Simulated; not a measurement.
# F6NaMnCs2, LDA: a self-consistent calculation at fixed positions

Program: an electronic-structure code (development build), plane waves with its own PAW datasets. The cell is strained, with displaced atoms. It was generated, and needn't be a real material.

## Input

Lengths are in Å, energies in eV and positions fractional. Keys for the starting density, mixing and convergence are left out.

```yaml
crystal:
  lattice:
    - [0.234539, 4.287112, 4.36507]
    - [4.595691, -0.011558, 4.611167]
    - [4.442897, 4.380415, 0.141236]
  atoms:
    - { symbol: F, position: [0.802596, 0.182172, 0.237473] }
    - { symbol: F, position: [0.165251, 0.808366, 0.256847] }
    - { symbol: F, position: [0.225396, 0.792607, 0.763531] }
    - { symbol: F, position: [0.827817, 0.214725, 0.732946] }
    - { symbol: F, position: [0.234018, 0.224638, 0.789633] }
    - { symbol: F, position: [0.784709, 0.757235, 0.227124] }
    - { symbol: Na, position: [0.462523, 0.551562, 0.490614] }
    - { symbol: Mn, position: [0.025697, 0.965999, 0.991397] }
    - { symbol: Cs, position: [0.270914, 0.249084, 0.258404] }
    - { symbol: Cs, position: [0.755753, 0.755335, 0.732572] }
kpoints:
  mp_grid: { grid: [4, 4, 4], shift: [0.5, 0.5, 0.0] }
magnetization:
  spin_polarized: false
scf:
  occupations: { method: fermi_dirac }
  lower_state_search: "off"
hamiltonian:
  pseudopotentials: { kind: paw }
  xc: lda
total_charge: -1
basis:
  ecutwfc: 420
```

## Result

- Free energy: -21080.8295 eV per cell, -2108.0830 eV per atom (its zero depends on the PAW datasets)
- Energy extrapolated to zero smearing: -21080.6960 eV per cell
- Valence electrons: 85
- k-points at the start of the run: 32
- Spin: not polarised

Electrons near each atom are the smooth valence density's integral over a sphere (radii in Å: F 0.96, Na 1.40, Mn 1.40, Cs 1.40). The spheres may overlap, only waves up to 11 Å⁻¹ are summed, and the values aren't ionic charges.

| Atom | Electrons |
|---|---|
| F 1 | 6.68 |
| F 2 | 6.75 |
| F 3 | 6.77 |
| F 4 | 6.69 |
| F 5 | 6.66 |
| F 6 | 6.69 |
| Na 7 | 8.32 |
| Mn 8 | 15.68 |
| Cs 9 | 6.73 |
| Cs 10 | 6.74 |

Long-wave Fourier components of the smooth valence density, as its integral over the cell times exp(-iG·r), in electrons:

| h k l | d, Å | Re | Im |
|---|---|---|---|
| 0 1 0 | 5.216 | 15.1 | 5.27 |
| 1 1 1 | 5.198 | 11.5 | 1.36 |
| 0 0 1 | 4.985 | 6.78 | 0.05 |
| 1 0 0 | 4.843 | 16.0 | -3.98 |
| 1 1 0 | 4.404 | 22.2 | 0.28 |
| 0 1 1 | 4.389 | 21.7 | -0.16 |
| 1 0 1 | 4.338 | 22.8 | -1.75 |
| 1 2 1 | 3.255 | 13.7 | -1.25 |
| 0 1 -1 | 3.130 | 12.4 | -0.23 |
| 1 1 2 | 3.117 | 12.6 | 0.45 |
| 1 -1 0 | 3.054 | 15.7 | -1.17 |
| 2 1 1 | 3.052 | 14.4 | -0.04 |
| 1 0 -1 | 2.980 | 10.9 | -0.86 |
| 1 2 0 | 2.732 | 5.35 | 5.18 |

This state isn't known to be the ground state.
